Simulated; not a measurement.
# PrN, a composed functional: a self-consistent calculation at fixed positions

Program: an electronic-structure code (development build), plane waves with its own PAW datasets. The cell is a known structure type with other elements put in, at an estimated volume. It was generated, and needn't be a real material.

## Input

Lengths are in Å, energies in eV and positions fractional. Keys for the starting density, mixing and convergence are left out.

```yaml
crystal:
  lattice:
    - [0.0, 2.456388, 2.456388]
    - [2.456388, 0.0, 2.456388]
    - [2.456388, 2.456388, 0.0]
  atoms:
    - { symbol: Pr, position: [0.0, 0.0, 0.0] }
    - { symbol: "N", position: [0.5, 0.5, 0.5] }
kpoints:
  mp_grid: { grid: [6, 6, 6], shift: [0.0, 0.0, 0.0] }
magnetization:
  spin_polarized: false
scf:
  occupations: { method: fermi_dirac }
  lower_state_search: standard
hamiltonian:
  pseudopotentials: { kind: paw }
  xc: { exchange: r2scan, correlation: pbe }
basis:
  ecutwfc: 500
```

## Result

- Free energy: -7335.0047 eV per cell, -3667.5023 eV per atom (its zero depends on the PAW datasets)
- Energy extrapolated to zero smearing: -7334.9405 eV per cell
- Valence electrons: 18
- k-points at the start of the run: 16
- Spin: not polarised

Electrons near each atom are the smooth valence density's integral over a sphere (radii in Å: Pr 1.40, N 1.02). The spheres may overlap, only waves up to 11 Å⁻¹ are summed, and the values aren't ionic charges.

| Atom | Electrons |
|---|---|
| Pr 1 | 10.59 |
| N 2 | 4.92 |

Long-wave Fourier components of the smooth valence density, as its integral over the cell times exp(-iG·r), in electrons:

| h k l | d, Å | Re | Im |
|---|---|---|---|
| 0 0 1 | 2.836 | 1.75 | 0.00 |
| 0 1 0 | 2.836 | 1.75 | 0.00 |
| 1 0 0 | 2.836 | 1.75 | 0.00 |
| 1 1 1 | 2.836 | 1.75 | 0.00 |
| 0 1 1 | 2.456 | 6.79 | 0.00 |
| 1 0 1 | 2.456 | 6.79 | 0.00 |
| 1 1 0 | 2.456 | 6.79 | 0.00 |
| 0 1 -1 | 1.737 | 2.82 | 0.00 |
| 1 0 -1 | 1.737 | 2.82 | 0.00 |
| 1 1 2 | 1.737 | 2.82 | 0.00 |
| 1 2 1 | 1.737 | 2.82 | 0.00 |
| 1 -1 0 | 1.737 | 2.82 | 0.00 |
| 2 1 1 | 1.737 | 2.82 | 0.00 |
| 0 1 2 | 1.481 | -0.55 | 0.00 |

This state isn't known to be the ground state.
